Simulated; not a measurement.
# Tb2Hg2As2O2, PBE: a self-consistent calculation at fixed positions

Program: an electronic-structure code (development build), plane waves with its own PAW datasets. The cell is a known structure type with other elements put in, at an estimated volume. It was generated, and needn't be a real material.

## Input

Lengths are in Å, energies in eV and positions fractional. Keys for the starting density, mixing and convergence are left out.

```yaml
crystal:
  lattice:
    - [4.21181017, 0.0, 0.0]
    - [0.0, 4.21181017, 0.0]
    - [0.0, 0.0, 8.44477632]
  atoms:
    - { symbol: Tb, position: [0.25, 0.25, 0.13338], spin: 6.0 }
    - { symbol: Tb, position: [0.75, 0.75, 0.86662], spin: 6.0 }
    - { symbol: Hg, position: [0.75, 0.25, 0.5] }
    - { symbol: Hg, position: [0.25, 0.75, 0.5] }
    - { symbol: As, position: [0.25, 0.25, 0.6664] }
    - { symbol: As, position: [0.75, 0.75, 0.3336] }
    - { symbol: O, position: [0.75, 0.25, 0.0] }
    - { symbol: O, position: [0.25, 0.75, 0.0] }
kpoints:
  mp_grid: { grid: [4, 4, 2], shift: [0.0, 0.0, 0.5] }
magnetization:
  spin_polarized: true
scf:
  occupations: { method: fermi_dirac }
hamiltonian:
  pseudopotentials: { kind: paw }
  xc: pbe
basis:
  ecutwfc: 420
```

## Result

- Free energy: -58366.3358 eV per cell, -7295.7920 eV per atom (its zero depends on the PAW datasets)
- Energy extrapolated to zero smearing: -58366.1453 eV per cell
- Valence electrons: 120
- k-points at the start of the run: 6
- Spin: collinear
- Total spin moment of the cell: about 11.8 μB

Electrons near each atom are the smooth valence density's integral over a sphere (radii in Å: Tb 1.40, Hg 1.40, As 1.40, O 0.95). The spheres may overlap, only waves up to 11 Å⁻¹ are summed, and the values aren't ionic charges. The spin moments are the program's own, from other spheres that don't overlap.

| Atom | Electrons | Spin moment, μB |
|---|---|---|
| Tb 1 | 16.67 | 5.73 |
| Tb 2 | 16.67 | 5.73 |
| Hg 3 | 18.98 | 0.01 |
| Hg 4 | 18.98 | 0.01 |
| As 5 | 14.38 | 0.03 |
| As 6 | 14.38 | 0.03 |
| O 7 | 5.64 | 0.03 |
| O 8 | 5.64 | 0.03 |

Long-wave Fourier components of the smooth valence density, as its integral over the cell times exp(-iG·r), in electrons:

| h k l | d, Å | Re | Im |
|---|---|---|---|
| 0 0 1 | 8.445 | -16.4 | 0.00 |
| 0 0 2 | 4.222 | 26.7 | 0.00 |
| 0 1 1 | 3.769 | 0.09 | 0.00 |
| 0 1 -1 | 3.769 | -0.09 | 0.00 |
| 1 0 1 | 3.769 | 0.09 | 0.00 |
| 1 0 -1 | 3.769 | -0.09 | 0.00 |
| 0 1 2 | 2.982 | -40.2 | 0.00 |
| 0 1 -2 | 2.982 | 40.2 | 0.00 |
| 1 0 2 | 2.982 | -40.2 | 0.00 |
| 1 0 -2 | 2.982 | 40.2 | 0.00 |
| 1 1 0 | 2.978 | -9.09 | 0.00 |
| 1 -1 0 | 2.978 | 9.09 | 0.00 |
| 0 0 3 | 2.815 | -13.5 | 0.00 |
| 1 1 1 | 2.809 | -19.9 | 0.00 |

This state isn't known to be the ground state. An open f shell has many self-consistent states, and a run often ends in a higher one.
